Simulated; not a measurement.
# Al2As2, PBE: a self-consistent calculation at fixed positions

Program: an electronic-structure code (development build), plane waves with its own PAW datasets. The cell is strained, with displaced atoms. It was generated, and needn't be a real material.

## Input

Lengths are in Å, energies in eV and positions fractional. Keys for the starting density, mixing and convergence are left out.

```yaml
crystal:
  lattice:
    - [-2.833652, 5.559699, 2.720691]
    - [2.678115, -0.048663, 2.662481]
    - [2.744671, 2.792969, -0.115219]
  atoms:
    - { symbol: Al, position: [0.998839, 0.002447, 0.987111] }
    - { symbol: Al, position: [0.483233, 0.466778, 0.056488] }
    - { symbol: As, position: [0.108539, 0.372968, 0.276182] }
    - { symbol: As, position: [0.637777, 0.84305, 0.258385] }
kpoints:
  mp_grid: { grid: [3, 6, 6], shift: [0.0, 0.0, 0.5] }
magnetization:
  spin_polarized: false
scf:
  occupations: { method: fermi_dirac }
  lower_state_search: "off"
hamiltonian:
  pseudopotentials: { kind: paw }
  xc: pbe
basis:
  ecutwfc: 420
```

## Result

- Free energy: -10788.5865 eV per cell, -2697.1466 eV per atom (its zero depends on the PAW datasets)
- Energy extrapolated to zero smearing: -10788.5865 eV per cell
- Valence electrons: 36
- k-points at the start of the run: 54
- Spin: not polarised

Electrons near each atom are the smooth valence density's integral over a sphere (radii in Å: Al 1.40, As 1.40). The spheres may overlap, only waves up to 11 Å⁻¹ are summed, and the values aren't ionic charges.

| Atom | Electrons |
|---|---|
| Al 1 | 2.49 |
| Al 2 | 2.29 |
| As 3 | 14.50 |
| As 4 | 14.43 |

Long-wave Fourier components of the smooth valence density, as its integral over the cell times exp(-iG·r), in electrons:

| h k l | d, Å | Re | Im |
|---|---|---|---|
| 1 0 0 | 6.429 | 1.72 | 1.62 |
| 1 0 1 | 3.402 | 0.50 | -0.36 |
| 0 1 0 | 3.284 | -1.54 | 1.12 |
| 0 0 1 | 3.273 | -0.99 | -21.5 |
| 0 1 1 | 3.257 | 2.29 | 2.38 |
| 2 0 0 | 3.214 | 1.76 | -20.8 |
| 1 -1 0 | 3.167 | 3.18 | 20.5 |
| 1 1 1 | 3.094 | 0.90 | 20.7 |
| 2 0 1 | 2.797 | -18.4 | 1.57 |
| 1 -1 -1 | 2.747 | -17.8 | -0.16 |
| 1 1 0 | 2.731 | -18.2 | -2.14 |
| 1 0 -1 | 2.593 | -2.05 | 1.57 |
| 2 -1 0 | 2.539 | -3.10 | 3.78 |
| 2 1 1 | 2.476 | -0.35 | 0.45 |

This state isn't known to be the ground state.
